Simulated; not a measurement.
# Co2O4, PBE +U: a self-consistent calculation at fixed positions

Program: an electronic-structure code (development build), plane waves with its own PAW datasets. The cell is a known structure type with other elements put in, at an estimated volume. It was generated, and needn't be a real material.

## Input

Lengths are in Å, energies in eV and positions fractional. Keys for the starting density, mixing and convergence are left out.

```yaml
crystal:
  lattice:
    - [4.47420014, 0.0, 0.0]
    - [0.0, 4.47420014, 0.0]
    - [0.0, 0.0, 2.94112297]
  symmetry: { detect: false, time_reversal: true }
  atoms:
    - { symbol: Co, position: [0.0, 0.0, 0.0], spin: 5.0 }
    - { symbol: Co, position: [0.5, 0.5, 0.5], spin: -5.0 }
    - { symbol: O, position: [0.304, 0.304, 0.0] }
    - { symbol: O, position: [0.696, 0.696, 0.0] }
    - { symbol: O, position: [0.804, 0.196, 0.5] }
    - { symbol: O, position: [0.196, 0.804, 0.5] }
kpoints:
  mp_grid: { grid: [4, 4, 6], shift: [0.0, 0.0, 0.5] }
magnetization:
  spin_polarized: true
scf:
  occupations: { method: fermi_dirac, width: 0.0413 }
hamiltonian:
  pseudopotentials: { kind: paw }
  xc: pbe
  hubbard:
    projectors: all-electron-ortho-atomic
    sites: [{ species: Co, l: d, u_eff: 4.17 }]
basis:
  ecutwfc: 420
```

## Result

- Free energy: -12511.5490 eV per cell, -2085.2582 eV per atom (its zero depends on the PAW datasets)
- Energy extrapolated to zero smearing: -12511.5430 eV per cell
- Valence electrons: 58
- k-points at the start of the run: 48
- Spin: collinear
- Total spin moment of the cell: about 2.0 μB

Electrons near each atom are the smooth valence density's integral over a sphere (radii in Å: Co 1.39, O 0.95). The spheres may overlap, only waves up to 11 Å⁻¹ are summed, and the values aren't ionic charges. The spin moments are the program's own, from other spheres that don't overlap.

| Atom | Electrons | Spin moment, μB |
|---|---|---|
| Co 1 | 17.58 | 0.24 |
| Co 2 | 17.58 | 0.24 |
| O 3 | 5.56 | 0.34 |
| O 4 | 5.56 | 0.34 |
| O 5 | 5.56 | 0.34 |
| O 6 | 5.56 | 0.34 |

Long-wave Fourier components of the smooth valence density, as the integral over the cell of the density times exp(-iG·r), in electrons:

| h k l | d, Å | Re | Im |
|---|---|---|---|
| 1 1 0 | 3.164 | 27.3 | 0.00 |
| 1 -1 0 | 3.164 | 27.3 | 0.00 |
| 0 1 1 | 2.458 | 17.2 | 0.00 |
| 0 1 -1 | 2.458 | 17.2 | 0.00 |
| 1 0 1 | 2.458 | 17.2 | 0.00 |
| 1 0 -1 | 2.458 | 17.2 | 0.00 |
| 0 2 0 | 2.237 | 10.2 | 0.00 |
| 2 0 0 | 2.237 | 10.2 | 0.00 |
| 1 1 1 | 2.154 | -11.6 | 0.00 |
| 1 1 -1 | 2.154 | -11.6 | 0.00 |
| 1 -1 1 | 2.154 | 11.6 | 0.00 |
| 1 -1 -1 | 2.154 | 11.6 | 0.00 |
| 1 2 0 | 2.001 | 7.06 | 0.00 |
| 1 -2 0 | 2.001 | -7.06 | 0.00 |

This state isn't known to be the ground state.
